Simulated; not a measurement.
# FAu, PBE: a self-consistent calculation at fixed positions

Program: an electronic-structure code (development build), plane waves with its own PAW datasets. The system is an isolated atom, molecule or cluster in a periodic box.

## Input

Lengths are in Å, energies in eV and positions fractional. Keys for the starting density, mixing and convergence are left out.

```yaml
crystal:
  lattice:
    - [11.139571, 0.0, 0.0]
    - [0.0, 11.605102, 0.0]
    - [0.0, 0.0, 12.104339]
  atoms:
    - { symbol: F, position: [0.269151, 0.358025, 0.183537] }
    - { symbol: Au, position: [0.437142, 0.334802, 0.161018] }
kpoints:
  mp_grid: { grid: [1, 1, 1], shift: [0.0, 0.0, 0.0] }
magnetization:
  spin_polarized: false
scf:
  occupations: { method: gaussian, width: 0.0275 }
  lower_state_search: "off"
hamiltonian:
  pseudopotentials: { kind: paw }
  xc: pbe
basis:
  ecutwfc: 420
```

## Result

- Free energy: -13954.0516 eV per cell, -6977.0258 eV per atom (its zero depends on the PAW datasets)
- Energy extrapolated to zero smearing: -13954.0516 eV per cell
- Valence electrons: 26
- k-points at the start of the run: 1
- Spin: not polarised

Electrons near each atom are the smooth valence density's integral over a sphere (radii in Å: F 0.96, Au 1.40). The spheres may overlap, only waves up to 11 Å⁻¹ are summed, and the values aren't ionic charges.

| Atom | Electrons |
|---|---|
| F 1 | 6.63 |
| Au 2 | 17.73 |

Long-wave Fourier components of the smooth valence density, as its integral over the cell times exp(-iG·r), in electrons:

| h k l | d, Å | Re | Im |
|---|---|---|---|
| 0 0 1 | 12.104 | 12.5 | -21.9 |
| 0 1 0 | 11.605 | -13.7 | -21.1 |
| 1 0 0 | 11.140 | -17.5 | -14.1 |
| 0 1 1 | 8.377 | -24.2 | 1.37 |
| 0 1 -1 | 8.377 | 11.2 | -21.7 |
| 1 0 1 | 8.197 | -21.0 | 8.00 |
| 1 0 -1 | 8.197 | 3.23 | -20.8 |
| 1 1 0 | 8.036 | -2.54 | 22.2 |
| 1 -1 0 | 8.036 | 19.9 | -6.69 |
| 1 1 1 | 6.695 | 17.9 | 13.3 |
| 1 1 -1 | 6.695 | -19.4 | 8.41 |
| 1 -1 1 | 6.695 | 4.32 | -20.7 |
| 1 -1 -1 | 6.695 | 14.8 | 13.0 |
| 0 0 2 | 6.052 | -11.7 | -19.8 |

This state isn't known to be the ground state.
